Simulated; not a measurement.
# Ni2F4, B3LYP: a self-consistent calculation at fixed positions

Program: an electronic-structure code (development build), plane waves with its own PAW datasets. The cell matches entry 9009077 of the Crystallography Open Database, at 1.045 times its volume per atom.

## Input

Lengths are in Å, energies in eV and positions fractional. Keys for the starting density, mixing and convergence are left out.

```yaml
crystal:
  lattice:
    - [4.71877944, 0.0, 0.0]
    - [0.0, 4.71877944, 0.0]
    - [0.0, 0.0, 3.12880666]
  atoms:
    - { symbol: Ni, position: [0.0, 0.0, 0.0], spin: 2.0 }
    - { symbol: Ni, position: [0.5, 0.5, 0.5], spin: -2.0 }
    - { symbol: F, position: [0.302, 0.302, 0.0] }
    - { symbol: F, position: [0.198, 0.802, 0.5] }
    - { symbol: F, position: [0.698, 0.698, 0.0] }
    - { symbol: F, position: [0.802, 0.198, 0.5] }
kpoints:
  mp_grid: { grid: [4, 4, 6], shift: [0, 0, 0] }
magnetization:
  spin_polarized: true
scf:
  occupations: { method: fermi_dirac }
hamiltonian:
  pseudopotentials: { kind: paw }
  xc: b3lyp
basis:
  ecutwfc: 420
```

## Result

- Free energy: -14937.7600 eV per cell, -2489.6267 eV per atom (its zero depends on the PAW datasets)
- Energy extrapolated to zero smearing: -14937.7600 eV per cell
- Valence electrons: 64
- k-points at the start of the run: 28
- Spin: collinear
- Total spin moment of the cell: about 0.0 μB

Electrons near each atom are the smooth valence density's integral over a sphere (radii in Å: Ni 1.38, F 0.96). The spheres may overlap, only waves up to 11 Å⁻¹ are summed, and the values aren't ionic charges. The spin moments are the program's own, from other spheres that don't overlap.

| Atom | Electrons | Spin moment, μB |
|---|---|---|
| Ni 1 | 17.42 | 1.74 |
| Ni 2 | 17.42 | -1.74 |
| F 3 | 6.77 | -0.03 |
| F 4 | 6.77 | 0.03 |
| F 5 | 6.77 | -0.03 |
| F 6 | 6.77 | 0.03 |

Long-wave Fourier components of the smooth valence density, as its integral over the cell times exp(-iG·r), in electrons:

| h k l | d, Å | Re | Im |
|---|---|---|---|
| 1 1 0 | 3.337 | 30.3 | 0.00 |
| 1 -1 0 | 3.337 | 30.3 | 0.00 |
| 0 1 1 | 2.608 | 18.5 | 0.00 |
| 0 1 -1 | 2.608 | 18.5 | 0.00 |
| 1 0 1 | 2.608 | 18.5 | 0.00 |
| 1 0 -1 | 2.608 | 18.5 | 0.00 |
| 0 2 0 | 2.359 | 8.79 | 0.00 |
| 2 0 0 | 2.359 | 8.79 | 0.00 |
| 1 1 1 | 2.282 | -16.4 | 0.00 |
| 1 1 -1 | 2.282 | -16.4 | 0.00 |
| 1 -1 1 | 2.282 | 16.4 | 0.00 |
| 1 -1 -1 | 2.282 | 16.4 | 0.00 |
| 1 2 0 | 2.110 | 9.76 | 0.00 |
| 1 -2 0 | 2.110 | -9.76 | 0.00 |

This state isn't known to be the ground state.
